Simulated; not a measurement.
# Os2As4, ωPBEh: a self-consistent calculation at fixed positions

Program: an electronic-structure code (development build), plane waves with its own PAW datasets. The cell is strained, with displaced atoms. It was generated, and needn't be a real material.

## Input

Lengths are in Å, energies in eV and positions fractional. Keys for the starting density, mixing and convergence are left out.

```yaml
crystal:
  lattice:
    - [5.198289, 0.002567, 0.004422]
    - [0.002932, 5.935159, 0.000153]
    - [0.002449, 7.4e-05, 2.885467]
  atoms:
    - { symbol: Os, position: [0.999192, 0.998312, 0.991022], spin: 2.0 }
    - { symbol: Os, position: [0.541092, 0.509343, 0.474841], spin: 2.0 }
    - { symbol: As, position: [0.160411, 0.369321, 0.040903] }
    - { symbol: As, position: [0.814216, 0.634799, 0.959009] }
    - { symbol: As, position: [0.654256, 0.146296, 0.47618] }
    - { symbol: As, position: [0.365495, 0.880718, 0.466545] }
kpoints:
  mp_grid: { grid: [2, 2, 4], shift: [0, 0, 0] }
magnetization:
  spin_polarized: true
scf:
  occupations: { method: gaussian, width: 0.0259 }
hamiltonian:
  pseudopotentials: { kind: paw }
  xc: wpbeh
basis:
  ecutwfc: 420
```

## Result

The hybrid ran on the mesh above. Its free energy and density were then corrected to a 4×3×6 mesh, by adding the change that a PBE run showed between the two meshes.

- Free energy: -42177.5170 eV per cell, -7029.5862 eV per atom (its zero depends on the PAW datasets)
- Valence electrons: 92
- k-points at the start of the run: 12
- Spin: collinear, with every site's spin moment under 0.01 μB

Electrons near each atom are the smooth valence density's integral over a sphere (radii in Å: Os 1.40, As 1.40). The spheres may overlap, only waves up to 11 Å⁻¹ are summed, and the values aren't ionic charges.

| Atom | Electrons |
|---|---|
| Os 1 | 15.37 |
| Os 2 | 15.91 |
| As 3 | 14.46 |
| As 4 | 15.36 |
| As 5 | 14.94 |
| As 6 | 14.72 |

Long-wave Fourier components of the smooth valence density, as the integral over the cell of the density times exp(-iG·r), in electrons:

| h k l | d, Å | Re | Im |
|---|---|---|---|
| 0 1 0 | 5.935 | -0.06 | -0.31 |
| 1 0 0 | 5.198 | -3.41 | 5.40 |
| 1 1 0 | 3.912 | 3.67 | -5.48 |
| 1 -1 0 | 3.909 | 7.34 | -2.16 |
| 0 2 0 | 2.968 | 14.0 | -0.56 |
| 0 0 1 | 2.885 | -0.25 | -4.41 |
| 2 0 0 | 2.599 | -0.18 | -4.88 |
| 0 1 1 | 2.595 | -11.5 | 0.35 |
| 0 1 -1 | 2.595 | -5.22 | 1.38 |
| 1 2 0 | 2.578 | 30.2 | 0.36 |
| 1 -2 0 | 2.576 | -29.4 | -2.16 |
| 1 0 1 | 2.525 | 29.4 | 1.23 |
| 1 0 -1 | 2.521 | 37.3 | -5.24 |
| 2 1 0 | 2.382 | -17.3 | 6.43 |

This state isn't known to be the ground state.
